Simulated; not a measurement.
# Cu4O4K4, PBE +U: a self-consistent calculation at fixed positions

Program: an electronic-structure code (development build), plane waves with its own PAW datasets. The cell is strained, with displaced atoms. It was generated, and needn't be a real material.

## Input

Lengths are in Å, energies in eV and positions fractional. Keys for the starting density, mixing and convergence are left out.

```yaml
crystal:
  lattice:
    - [0.039356, -0.082359, 5.416294]
    - [4.814896, -4.771938, 2.812746]
    - [4.624473, 4.620871, -2.745102]
  atoms:
    - { symbol: Cu, position: [0.165402, 0.975518, 0.28129] }
    - { symbol: Cu, position: [0.175276, 0.70929, 0.011467] }
    - { symbol: Cu, position: [0.894866, 0.992936, 0.708335] }
    - { symbol: Cu, position: [0.83676, 0.288276, 0.982058] }
    - { symbol: O, position: [0.000949, 0.276345, 0.294108] }
    - { symbol: O, position: [0.306578, 0.72786, 0.283485] }
    - { symbol: O, position: [0.019238, 0.710948, 0.709457] }
    - { symbol: O, position: [0.742774, 0.268483, 0.741415] }
    - { symbol: K, position: [0.517798, 0.692775, 0.696014] }
    - { symbol: K, position: [0.162294, 0.311951, 0.701789] }
    - { symbol: K, position: [0.480421, 0.323174, 0.306713] }
    - { symbol: K, position: [0.783812, 0.702101, 0.317575] }
kpoints:
  mp_grid: { grid: [4, 3, 3], shift: [0.5, 0.0, 0.0] }
magnetization:
  spin_polarized: true
scf:
  occupations: { method: fermi_dirac }
hamiltonian:
  pseudopotentials: { kind: paw }
  xc: pbe
  hubbard:
    projectors: all-electron-ortho-atomic
    sites: [{ species: Cu, l: d, u_eff: 1.94 }]
basis:
  ecutwfc: 420
```

## Result

- Free energy: -34920.4159 eV per cell, -2910.0347 eV per atom (its zero depends on the PAW datasets)
- Energy extrapolated to zero smearing: -34920.4157 eV per cell
- Valence electrons: 136
- k-points at the start of the run: 18
- Spin: collinear, with every site's spin moment under 0.01 μB

Electrons near each atom are the smooth valence density's integral over a sphere (radii in Å: Cu 1.40, O 0.95, K 1.40). The spheres may overlap, only waves up to 11 Å⁻¹ are summed, and the values aren't ionic charges.

| Atom | Electrons |
|---|---|
| Cu 1 | 19.31 |
| Cu 2 | 19.03 |
| Cu 3 | 18.88 |
| Cu 4 | 19.65 |
| O 5 | 5.55 |
| O 6 | 5.81 |
| O 7 | 5.60 |
| O 8 | 5.84 |
| K 9 | 7.86 |
| K 10 | 7.91 |
| K 11 | 7.86 |
| K 12 | 7.93 |

Long-wave Fourier components of the smooth valence density, as the integral over the cell of the density times exp(-iG·r), in electrons:

| h k l | d, Å | Re | Im |
|---|---|---|---|
| 0 1 0 | 6.733 | 11.4 | 3.84 |
| 0 0 1 | 6.521 | 12.0 | 0.95 |
| 1 1 -1 | 4.742 | 41.4 | -2.15 |
| 1 1 0 | 4.724 | 47.7 | -6.29 |
| 0 1 1 | 4.718 | -6.30 | -2.77 |
| 1 0 -1 | 4.668 | 38.3 | -9.05 |
| 0 1 -1 | 4.652 | -17.0 | -1.60 |
| 1 0 0 | 4.619 | 38.5 | -4.40 |
| 1 2 0 | 3.393 | -0.92 | 0.18 |
| 1 2 -1 | 3.387 | -10.0 | 2.21 |
| 0 2 0 | 3.366 | -31.5 | 6.18 |
| 1 1 -2 | 3.312 | -10.9 | 5.01 |
| 1 -1 -1 | 3.307 | -9.65 | -1.73 |
| 1 0 -2 | 3.298 | -5.23 | 7.05 |

This state isn't known to be the ground state.
